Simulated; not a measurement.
# VAgF3, r2SCAN with spin-orbit coupling: a self-consistent calculation at fixed positions

Program: an electronic-structure code (development build), plane waves with its own PAW datasets. The cell is a known structure type with other elements put in, at an estimated volume. It was generated, and needn't be a real material.

## Input

Lengths are in Å, energies in eV and positions fractional. Keys for the starting density, mixing and convergence are left out.

```yaml
crystal:
  lattice:
    - [3.873094, 0.0, 0.0]
    - [0.0, 3.873094, 0.0]
    - [0.0, 0.0, 3.873094]
  atoms:
    - { symbol: V, position: [0.5, 0.5, 0.5], spin: 2, spin_axis: [0.61161, 0.71806, 0.33216] }
    - { symbol: Ag, position: [0.0, 0.0, 0.0] }
    - { symbol: F, position: [0.5, 0.5, 0.0] }
    - { symbol: F, position: [0.0, 0.5, 0.5] }
    - { symbol: F, position: [0.5, 0.0, 0.5] }
kpoints:
  mp_grid: { grid: [5, 5, 5], shift: [0.5, 0.5, 0.5] }
magnetization:
  noncollinear: true
  spin_orbit: true
scf:
  occupations: { method: fermi_dirac }
hamiltonian:
  pseudopotentials: { kind: paw_fr }
  xc: r2scan
basis:
  ecutwfc: 500
```

## Result

- Free energy: -12943.9163 eV per cell, -2588.7833 eV per atom (its zero depends on the PAW datasets)
- Energy extrapolated to zero smearing: -12943.8803 eV per cell
- Valence electrons: 53
- k-points at the start of the run: 63
- Spin: spinor wavefunctions
- Total spin moment of the cell: about (1.7, 2.0, 0.9) μB

Electrons near each atom are the smooth valence density's integral over a sphere (radii in Å: V 1.40, Ag 1.40, F 0.96). The spheres may overlap, only waves up to 11 Å⁻¹ are summed, and the values aren't ionic charges. The spin moments are the program's own, under a smooth weight round each atom that overlaps its neighbours', so an atom can show some of a neighbour's spin and they needn't add up to the total.

| Atom | Electrons | Spin moment (x, y, z), μB |
|---|---|---|
| V 1 | 13.15 | 1.36, 1.60, 0.74 |
| Ag 2 | 17.81 | 0.01, 0.01, 0.01 |
| F 3 | 6.81 | 0.20, 0.23, 0.11 |
| F 4 | 6.81 | 0.20, 0.23, 0.11 |
| F 5 | 6.81 | 0.20, 0.23, 0.11 |

Long-wave Fourier components of the smooth valence density, as its integral over the cell times exp(-iG·r), in electrons:

| h k l | d, Å | Re | Im |
|---|---|---|---|
| 0 0 1 | 3.873 | -1.04 | 0.00 |
| 0 1 0 | 3.873 | -1.04 | 0.00 |
| 1 0 0 | 3.873 | -1.04 | 0.00 |
| 0 1 1 | 2.739 | 14.5 | 0.00 |
| 0 1 -1 | 2.739 | 14.5 | 0.00 |
| 1 0 1 | 2.739 | 14.5 | 0.00 |
| 1 0 -1 | 2.739 | 14.5 | 0.00 |
| 1 1 0 | 2.739 | 14.5 | 0.00 |
| 1 -1 0 | 2.739 | 14.5 | 0.00 |
| 1 1 1 | 2.236 | 16.6 | 0.00 |
| 1 1 -1 | 2.236 | 16.6 | 0.00 |
| 1 -1 1 | 2.236 | 16.6 | 0.00 |
| 1 -1 -1 | 2.236 | 16.6 | 0.00 |
| 0 0 2 | 1.937 | 25.4 | 0.00 |

This state isn't known to be the ground state.
